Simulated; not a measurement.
# Gd2Sn4, a composed functional +U: a self-consistent calculation at fixed positions

Program: an electronic-structure code (development build), plane waves with its own PAW datasets. The cell is a known structure type with other elements put in, at an estimated volume. It was generated, and needn't be a real material.

## Input

Lengths are in Å, energies in eV and positions fractional. Keys for the starting density, mixing and convergence are left out.

```yaml
crystal:
  lattice:
    - [4.497318, 0.0, 0.0]
    - [2.248659, -8.310507, 0.0]
    - [0.0, 0.0, -4.414892]
  atoms:
    - { symbol: Gd, position: [0.104, 0.792, 0.75] }
    - { symbol: Gd, position: [0.896, 0.208, 0.25] }
    - { symbol: Sn, position: [0.435, 0.13, 0.75] }
    - { symbol: Sn, position: [0.565, 0.87, 0.25] }
    - { symbol: Sn, position: [0.75, 0.5, 0.75] }
    - { symbol: Sn, position: [0.25, 0.5, 0.25] }
kpoints:
  mp_grid: { grid: [4, 2, 4], shift: [0.5, 0.0, 0.0] }
magnetization:
  spin_polarized: false
scf:
  occupations: { method: fermi_dirac }
hamiltonian:
  pseudopotentials: { kind: paw }
  xc: { exchange: slater, correlation: vwn5 }
  hubbard:
    projectors: all-electron-ortho-atomic
    sites: [{ species: Gd, l: f, u_eff: 4.91 }]
basis:
  ecutwfc: 420
```

## Result

- Free energy: -41761.4577 eV per cell, -6960.2429 eV per atom (its zero depends on the PAW datasets)
- Energy extrapolated to zero smearing: -41761.3775 eV per cell
- Valence electrons: 92
- k-points at the start of the run: 16 (the crystal's symmetry wasn't imposed)
- Spin: not polarised

Electrons near each atom are the smooth valence density's integral over a sphere (radii in Å: Gd 1.40, Sn 1.40). The spheres may overlap, only waves up to 11 Å⁻¹ are summed, and the values aren't ionic charges.

| Atom | Electrons |
|---|---|
| Gd 1 | 15.94 |
| Gd 2 | 15.94 |
| Sn 3 | 12.28 |
| Sn 4 | 12.28 |
| Sn 5 | 12.24 |
| Sn 6 | 12.24 |

Eigenvalues of the Hubbard occupation matrices (for one spin):

- Gd 1 4f: 0.00 0.00 0.00 0.96 0.96 0.97 0.98
- Gd 2 4f: 0.00 0.00 0.00 0.96 0.96 0.97 0.98

Long-wave Fourier components of the smooth valence density, as its integral over the cell times exp(-iG·r), in electrons:

| h k l | d, Å | Re | Im |
|---|---|---|---|
| 0 1 0 | 8.310 | 0.53 | 0.00 |
| 1 0 0 | 4.341 | 2.19 | 0.00 |
| 1 1 0 | 4.341 | 2.17 | 0.00 |
| 0 2 0 | 4.155 | -3.69 | 0.00 |
| 0 1 1 | 3.899 | -10.1 | 0.00 |
| 0 1 -1 | 3.899 | 10.1 | 0.00 |
| 1 2 0 | 3.492 | -15.3 | 0.00 |
| 1 -1 0 | 3.492 | -15.3 | 0.00 |
| 1 0 1 | 3.095 | 3.12 | 0.00 |
| 1 0 -1 | 3.095 | -3.12 | 0.00 |
| 1 1 1 | 3.095 | -3.11 | 0.00 |
| 1 1 -1 | 3.095 | 3.11 | 0.01 |
| 0 2 1 | 3.026 | 5.70 | 0.00 |
| 0 2 -1 | 3.026 | -5.70 | 0.00 |

This state isn't known to be the ground state.
